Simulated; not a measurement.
# ZrOs, a composed functional: a self-consistent calculation at fixed positions

Program: an electronic-structure code (development build), plane waves with its own PAW datasets. The cell is strained, with displaced atoms. It was generated, and needn't be a real material.

## Input

Lengths are in Å, energies in eV and positions fractional. Keys for the starting density, mixing and convergence are left out.

```yaml
crystal:
  lattice:
    - [3.177114, 0.033681, -0.011178]
    - [0.033681, 3.261758, -0.002755]
    - [-0.011178, -0.002755, 3.213524]
  atoms:
    - { symbol: Zr, position: [0.498087, 0.489678, 0.385564] }
    - { symbol: Os, position: [0.007529, 0.943783, 0.976527], spin: 2.0 }
kpoints:
  mp_grid: { grid: [3, 3, 3], shift: [0, 0, 0] }
magnetization:
  spin_polarized: true
scf:
  occupations: { method: fermi_dirac }
hamiltonian:
  pseudopotentials: { kind: paw }
  xc:
    exchange: pbe
    correlation: pbe
    exx: { coeff: 0.263, omega: 0.119 }
basis:
  ecutwfc: 420
```

## Result

The hybrid ran on the mesh above. Its free energy and density were then corrected to a 6×6×6 mesh, by adding the change that a PBE run showed between the two meshes.

- Free energy: -15573.0273 eV per cell, -7786.5137 eV per atom (its zero depends on the PAW datasets)
- Valence electrons: 28
- k-points at the start of the run: 14
- Spin: collinear, with every site's spin moment under 0.01 μB

Electrons near each atom are the smooth valence density's integral over a sphere (radii in Å: Zr 1.40, Os 1.40). The spheres may overlap, only waves up to 11 Å⁻¹ are summed, and the values aren't ionic charges.

| Atom | Electrons |
|---|---|
| Zr 1 | 10.43 |
| Os 2 | 15.11 |

Long-wave Fourier components of the smooth valence density, as its integral over the cell times exp(-iG·r), in electrons:

| h k l | d, Å | Re | Im |
|---|---|---|---|
| 0 1 0 | 3.261 | 2.80 | 3.05 |
| 0 0 1 | 3.213 | 4.85 | -2.86 |
| 1 0 0 | 3.176 | 3.35 | -0.55 |
| 1 1 0 | 2.300 | 10.2 | 2.25 |
| 0 1 -1 | 2.291 | 9.42 | -1.10 |
| 0 1 1 | 2.287 | 8.44 | 5.90 |
| 1 0 -1 | 2.267 | 9.18 | -3.77 |
| 1 -1 0 | 2.252 | 9.59 | -2.64 |
| 1 0 1 | 2.251 | 9.08 | 3.20 |
| 1 1 -1 | 1.876 | 2.14 | 2.32 |
| 1 1 1 | 1.865 | 2.01 | -0.03 |
| 1 -1 -1 | 1.848 | 1.74 | -0.38 |
| 1 -1 1 | 1.841 | 2.01 | -2.65 |
| 0 2 0 | 1.631 | 4.25 | 2.29 |

This state isn't known to be the ground state.
